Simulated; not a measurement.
# CaTiO3, ωPBEh: a self-consistent calculation at fixed positions

Program: an electronic-structure code (development build), plane waves with its own PAW datasets. The cell is strained, with displaced atoms. It was generated, and needn't be a real material.

## Input

Lengths are in Å, energies in eV and positions fractional. Keys for the starting density, mixing and convergence are left out.

```yaml
crystal:
  lattice:
    - [3.741222, 0.010179, 0.019201]
    - [0.010179, 3.858909, 0.095594]
    - [0.019201, 0.095594, 3.734574]
  atoms:
    - { symbol: Ca, position: [0.967266, 0.011702, 0.02743] }
    - { symbol: Ti, position: [0.486267, 0.517398, 0.505199] }
    - { symbol: O, position: [0.482512, 0.449326, 0.011062] }
    - { symbol: O, position: [0.026648, 0.457494, 0.475272] }
    - { symbol: O, position: [0.528525, 0.989944, 0.483944] }
kpoints:
  mp_grid: { grid: [3, 3, 3], shift: [0, 0, 0] }
magnetization:
  spin_polarized: false
scf:
  occupations: { method: gaussian, width: 0.1065 }
hamiltonian:
  pseudopotentials: { kind: paw }
  xc: wpbeh
basis:
  ecutwfc: 420
```

## Result

The hybrid ran on the mesh above. Its free energy and density were then corrected to a 5×5×5 mesh, by adding the change that a PBE run showed between the two meshes.

- Free energy: -6028.9453 eV per cell, -1205.7891 eV per atom (its zero depends on the PAW datasets)
- Valence electrons: 40
- k-points at the start of the run: 14
- Spin: not polarised

Electrons near each atom are the smooth valence density's integral over a sphere (radii in Å: Ca 1.40, Ti 1.40, O 0.95). The spheres may overlap, only waves up to 11 Å⁻¹ are summed, and the values aren't ionic charges.

| Atom | Electrons |
|---|---|
| Ca 1 | 8.45 |
| Ti 2 | 12.78 |
| O 3 | 5.85 |
| O 4 | 5.87 |
| O 5 | 5.83 |

Long-wave Fourier components of the smooth valence density, as its integral over the cell times exp(-iG·r), in electrons:

| h k l | d, Å | Re | Im |
|---|---|---|---|
| 0 1 0 | 3.855 | -6.42 | -2.24 |
| 1 0 0 | 3.741 | -6.88 | 0.14 |
| 0 0 1 | 3.731 | -6.80 | -2.53 |
| 0 1 1 | 2.751 | 7.11 | -2.27 |
| 1 1 0 | 2.691 | 6.98 | 2.34 |
| 1 -1 0 | 2.678 | 7.46 | 4.64 |
| 1 0 1 | 2.655 | 7.24 | 0.07 |
| 1 0 -1 | 2.628 | 6.92 | 2.06 |
| 0 1 -1 | 2.616 | 7.40 | -0.97 |
| 1 1 1 | 2.228 | 9.02 | 2.20 |
| 1 -1 -1 | 2.205 | 8.11 | -3.06 |
| 1 -1 1 | 2.148 | 8.63 | -2.79 |
| 1 1 -1 | 2.140 | 8.18 | 1.82 |
| 0 2 0 | 1.928 | 15.5 | 2.15 |

This state isn't known to be the ground state.
